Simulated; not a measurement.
# FeO3Bi, r2SCAN +U: a self-consistent calculation at fixed positions

Program: an electronic-structure code (development build), plane waves with its own PAW datasets. The cell is a known structure type with other elements put in, at an estimated volume. It was generated, and needn't be a real material.

## Input

Lengths are in Å, energies in eV and positions fractional. Keys for the starting density, mixing and convergence are left out.

```yaml
crystal:
  lattice:
    - [3.97633732, 0.0, 0.0]
    - [0.0, 3.97633732, 0.0]
    - [0.0, 0.0, 3.97633732]
  atoms:
    - { symbol: Fe, position: [0.0, 0.0, 0.0], spin: 5.0 }
    - { symbol: O, position: [0.5, 0.0, 0.0] }
    - { symbol: O, position: [0.0, 0.5, 0.0] }
    - { symbol: O, position: [0.0, 0.0, 0.5] }
    - { symbol: Bi, position: [0.5, 0.5, 0.5] }
kpoints:
  mp_grid: { grid: [5, 5, 5], shift: [0.5, 0.5, 0.5] }
magnetization:
  spin_polarized: true
scf:
  occupations: { method: fermi_dirac, width: 0.0316 }
hamiltonian:
  pseudopotentials: { kind: paw }
  xc: r2scan
  hubbard:
    projectors: all-electron-ortho-atomic
    sites: [{ species: Fe, l: d, u_eff: 5.47 }]
basis:
  ecutwfc: 500
```

## Result

- Free energy: -18598.9830 eV per cell, -3719.7966 eV per atom (its zero depends on the PAW datasets)
- Energy extrapolated to zero smearing: -18598.9830 eV per cell
- Valence electrons: 49
- k-points at the start of the run: 10
- Spin: collinear
- Total spin moment of the cell: about 5.0 μB

Electrons near each atom are the smooth valence density's integral over a sphere (radii in Å: Fe 1.40, O 0.95, Bi 1.40). The spheres may overlap, only waves up to 11 Å⁻¹ are summed, and the values aren't ionic charges. The spin moments are the program's own, from other spheres that don't overlap.

| Atom | Electrons | Spin moment, μB |
|---|---|---|
| Fe 1 | 15.90 | 4.13 |
| O 2 | 5.70 | 0.17 |
| O 3 | 5.70 | 0.17 |
| O 4 | 5.70 | 0.17 |
| Bi 5 | 12.29 | 0.00 |

Eigenvalues of the Hubbard occupation matrices (spin up; spin down):

- Fe 1 3d: 0.99 0.99 1.00 1.00 1.00; 0.07 0.07 0.07 0.22 0.22

Long-wave Fourier components of the smooth valence density, as the integral over the cell of the density times exp(-iG·r), in electrons:

| h k l | d, Å | Re | Im |
|---|---|---|---|
| 0 0 1 | 3.976 | 7.98 | 0.00 |
| 0 1 0 | 3.976 | 7.98 | 0.00 |
| 1 0 0 | 3.976 | 7.98 | 0.00 |
| 0 1 1 | 2.812 | 13.6 | 0.00 |
| 0 1 -1 | 2.812 | 13.6 | 0.00 |
| 1 0 1 | 2.812 | 13.6 | 0.00 |
| 1 0 -1 | 2.812 | 13.6 | 0.00 |
| 1 1 0 | 2.812 | 13.6 | 0.00 |
| 1 -1 0 | 2.812 | 13.6 | 0.00 |
| 1 1 1 | 2.296 | -7.11 | 0.00 |
| 1 1 -1 | 2.296 | -7.11 | 0.00 |
| 1 -1 1 | 2.296 | -7.11 | 0.00 |
| 1 -1 -1 | 2.296 | -7.11 | 0.00 |
| 0 0 2 | 1.988 | 21.7 | 0.00 |

This state isn't known to be the ground state.
